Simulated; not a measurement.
# Sc2V4, HSE06: a self-consistent calculation at fixed positions

Program: an electronic-structure code (development build), plane waves with its own PAW datasets. The cell is a known structure type with other elements put in, then strained and with its atoms displaced. It was generated, and needn't be a real material.

## Input

Lengths are in Å, energies in eV and positions fractional. Keys for the starting density, mixing and convergence are left out.

```yaml
crystal:
  lattice:
    - [0.008969, 3.67914, 3.670317]
    - [3.70778, -0.006404, 3.68569]
    - [3.70861, 3.695344, -0.007234]
  atoms:
    - { symbol: Sc, position: [0.045253, 0.987996, 0.991153] }
    - { symbol: Sc, position: [0.204704, 0.311642, 0.207464] }
    - { symbol: V, position: [0.677752, 0.518076, 0.668512] }
    - { symbol: V, position: [0.125232, 0.631234, 0.660532] }
    - { symbol: V, position: [0.546254, 0.674692, 0.115632] }
    - { symbol: V, position: [0.574158, 0.140921, 0.62431] }
kpoints:
  mp_grid: { grid: [3, 3, 3], shift: [0, 0, 0] }
magnetization:
  spin_polarized: false
scf:
  occupations: { method: gaussian, width: 0.1889 }
hamiltonian:
  pseudopotentials: { kind: paw }
  xc: hse06
basis:
  ecutwfc: 420
```

## Result

The hybrid ran on the mesh above. Its free energy and density were then corrected to a 4×4×4 mesh, by adding the change that a PBE run showed between the two meshes.

- Free energy: -15912.6872 eV per cell, -2652.1145 eV per atom (its zero depends on the PAW datasets)
- Valence electrons: 74
- k-points at the start of the run: 14
- Spin: not polarised

Electrons near each atom are the smooth valence density's integral over a sphere (radii in Å: Sc 1.40, V 1.40). The spheres may overlap, only waves up to 11 Å⁻¹ are summed, and the values aren't ionic charges.

| Atom | Electrons |
|---|---|
| Sc 1 | 9.72 |
| Sc 2 | 9.67 |
| V 3 | 12.34 |
| V 4 | 12.36 |
| V 5 | 12.37 |
| V 6 | 12.37 |

Long-wave Fourier components of the smooth valence density, as its integral over the cell times exp(-iG·r), in electrons:

| h k l | d, Å | Re | Im |
|---|---|---|---|
| 0 0 1 | 4.272 | 0.21 | 10.8 |
| 0 1 0 | 4.271 | -10.4 | 2.98 |
| 1 1 1 | 4.261 | -6.29 | -8.11 |
| 1 0 0 | 4.247 | -6.28 | -0.61 |
| 0 1 1 | 3.704 | 4.64 | 2.56 |
| 1 0 1 | 3.690 | -4.45 | -5.08 |
| 1 1 0 | 3.682 | 3.14 | -0.31 |
| 1 1 2 | 2.618 | 10.1 | -0.77 |
| 0 1 -1 | 2.614 | 7.21 | 7.55 |
| 1 2 1 | 2.614 | 12.6 | -10.1 |
| 1 -1 0 | 2.611 | 4.46 | -2.68 |
| 1 0 -1 | 2.608 | 11.2 | -4.45 |
| 2 1 1 | 2.598 | 7.42 | 12.6 |
| 1 2 2 | 2.233 | 18.6 | -9.14 |

This state isn't known to be the ground state.
